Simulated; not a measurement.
# OSiH2, r2SCAN: a self-consistent calculation at fixed positions

Program: an electronic-structure code (development build), plane waves with its own PAW datasets. The system is an isolated atom, molecule or cluster in a periodic box.

## Input

Lengths are in Å, energies in eV and positions fractional. Keys for the starting density, mixing and convergence are left out.

```yaml
crystal:
  lattice:
    - [10.51354, 0.0, 0.0]
    - [0.0, 10.218112, 0.0]
    - [0.0, 0.0, 9.602884]
  atoms:
    - { symbol: O, position: [0.459781524, 0.402552876, 0.545699846] }
    - { symbol: Si, position: [0.563310214, 0.537931731, 0.566506605], spin: 2.0 }
    - { symbol: H, position: [0.41583167, 0.413225734, 0.458111777] }
    - { symbol: H, position: [0.58416833, 0.597447124, 0.433493395] }
kpoints:
  mp_grid: { grid: [1, 1, 1], shift: [0.0, 0.0, 0.0] }
magnetization:
  spin_polarized: true
scf:
  occupations: { method: fermi_dirac }
hamiltonian:
  pseudopotentials: { kind: paw }
  xc: r2scan
basis:
  ecutwfc: 500
```

## Result

- Free energy: -1237.3883 eV per cell, -309.3471 eV per atom (its zero depends on the PAW datasets)
- Energy extrapolated to zero smearing: -1237.3883 eV per cell
- Valence electrons: 12
- k-points at the start of the run: 1
- Spin: collinear, with every site's spin moment under 0.01 μB

Electrons near each atom are the smooth valence density's integral over a sphere (radii in Å: O 0.95, Si 1.40, H 0.66). The spheres may overlap, only waves up to 11 Å⁻¹ are summed, and the values aren't ionic charges.

| Atom | Electrons |
|---|---|
| O 1 | 5.86 |
| Si 2 | 3.64 |
| H 3 | 1.06 |
| H 4 | 0.79 |

Long-wave Fourier components of the smooth valence density, as its integral over the cell times exp(-iG·r), in electrons:

| h k l | d, Å | Re | Im |
|---|---|---|---|
| 1 0 0 | 10.514 | -10.7 | 0.00 |
| 0 1 0 | 10.218 | -9.80 | -2.50 |
| 0 0 1 | 9.603 | -10.5 | 2.64 |
| 1 1 0 | 7.327 | 7.01 | 2.39 |
| 1 -1 0 | 7.327 | 10.4 | -2.57 |
| 1 0 1 | 7.090 | 9.35 | -2.07 |
| 1 0 -1 | 7.090 | 9.34 | 2.60 |
| 0 1 1 | 6.998 | 9.33 | 0.31 |
| 0 1 -1 | 6.998 | 7.71 | 4.69 |
| 1 1 1 | 5.825 | -6.87 | -0.89 |
| 1 1 -1 | 5.825 | -5.38 | -4.29 |
| 1 -1 1 | 5.825 | -8.26 | 4.47 |
| 1 -1 -1 | 5.825 | -9.92 | 0.13 |
| 2 0 0 | 5.257 | 7.46 | 0.61 |

This state isn't known to be the ground state.
